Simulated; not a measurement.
# Ir2Cs4F12, PBE: a self-consistent calculation at fixed positions

Program: an electronic-structure code (development build), plane waves with its own PAW datasets. The cell is a slab in vacuum. It was generated, and needn't be a real material.

## Input

Lengths are in Å, energies in eV and positions fractional. Keys for the starting density, mixing and convergence are left out.

```yaml
crystal:
  lattice:
    - [8.092089, 0.0, 0.0]
    - [2.173297, 5.657663, 0.0]
    - [0.0, 0.0, 17.849784]
  atoms:
    - { symbol: Ir, position: [0.394672, 0.806264, 0.156655] }
    - { symbol: Ir, position: [0.862799, 0.575375, 0.366816] }
    - { symbol: Cs, position: [0.062593, 0.468788, 0.16636] }
    - { symbol: Cs, position: [0.560475, 0.233473, 0.37204] }
    - { symbol: Cs, position: [0.699523, 0.149433, 0.149225] }
    - { symbol: Cs, position: [0.179127, 0.925209, 0.357296] }
    - { symbol: F, position: [0.120111, 0.950899, 0.178363] }
    - { symbol: F, position: [0.634119, 0.691117, 0.3793] }
    - { symbol: F, position: [0.351011, 0.594293, 0.090121] }
    - { symbol: F, position: [0.847909, 0.354035, 0.289036] }
    - { symbol: F, position: [0.352798, 0.053808, 0.085143] }
    - { symbol: F, position: [0.832795, 0.810221, 0.283766] }
    - { symbol: F, position: [0.913806, 0.262658, 0.028176] }
    - { symbol: F, position: [0.417505, 0.019828, 0.236155] }
    - { symbol: F, position: [0.637646, 0.690416, 0.141738] }
    - { symbol: F, position: [0.127457, 0.435476, 0.348631] }
    - { symbol: F, position: [0.905516, 0.827973, 0.034236] }
    - { symbol: F, position: [0.407712, 0.575291, 0.230222] }
kpoints:
  mp_grid: { grid: [3, 3, 1], shift: [0.5, 0.0, 0.0] }
magnetization:
  spin_polarized: false
scf:
  occupations: { method: fermi_dirac }
  lower_state_search: "off"
hamiltonian:
  pseudopotentials: { kind: paw }
  xc: pbe
basis:
  ecutwfc: 420
```

## Result

- Free energy: -56250.2574 eV per cell, -3125.0143 eV per atom (its zero depends on the PAW datasets)
- Energy extrapolated to zero smearing: -56249.8457 eV per cell
- Valence electrons: 154
- k-points at the start of the run: 5
- Spin: not polarised

Electrons near each atom are the smooth valence density's integral over a sphere (radii in Å: Ir 1.40, Cs 1.40, F 0.96). The spheres may overlap, only waves up to 11 Å⁻¹ are summed, and the values aren't ionic charges.

| Atom | Electrons |
|---|---|
| Ir 1 | 16.66 |
| Ir 2 | 16.50 |
| Cs 3 | 6.70 |
| Cs 4 | 6.68 |
| Cs 5 | 6.70 |
| Cs 6 | 6.68 |
| F 7 | 6.64 |
| F 8 | 6.87 |
| F 9 | 6.70 |
| F 10 | 6.68 |
| F 11 | 6.67 |
| F 12 | 6.66 |
| F 13 | 6.45 |
| F 14 | 6.70 |
| F 15 | 6.73 |
| F 16 | 6.70 |
| F 17 | 6.46 |
| F 18 | 6.74 |

Long-wave Fourier components of the smooth valence density, as its integral over the cell times exp(-iG·r), in electrons:

| h k l | d, Å | Re | Im |
|---|---|---|---|
| 0 0 1 | 17.850 | 18.8 | -113 |
| 0 0 2 | 8.925 | -30.2 | -10.5 |
| 1 0 0 | 7.554 | -0.96 | 4.09 |
| 1 0 1 | 6.957 | -6.98 | -7.40 |
| 1 0 -1 | 6.957 | -6.93 | -18.4 |
| 0 0 3 | 5.950 | 8.56 | -26.4 |
| 1 0 2 | 5.766 | -15.6 | 26.8 |
| 1 0 -2 | 5.766 | 32.3 | -16.7 |
| 0 1 0 | 5.658 | -6.22 | 25.4 |
| 1 1 0 | 5.591 | -9.78 | -25.8 |
| 0 1 1 | 5.393 | 37.3 | 9.95 |
| 0 1 -1 | 5.393 | -4.46 | -1.35 |
| 1 1 1 | 5.336 | -4.86 | 4.02 |
| 1 1 -1 | 5.336 | 36.3 | -12.7 |

This state isn't known to be the ground state.
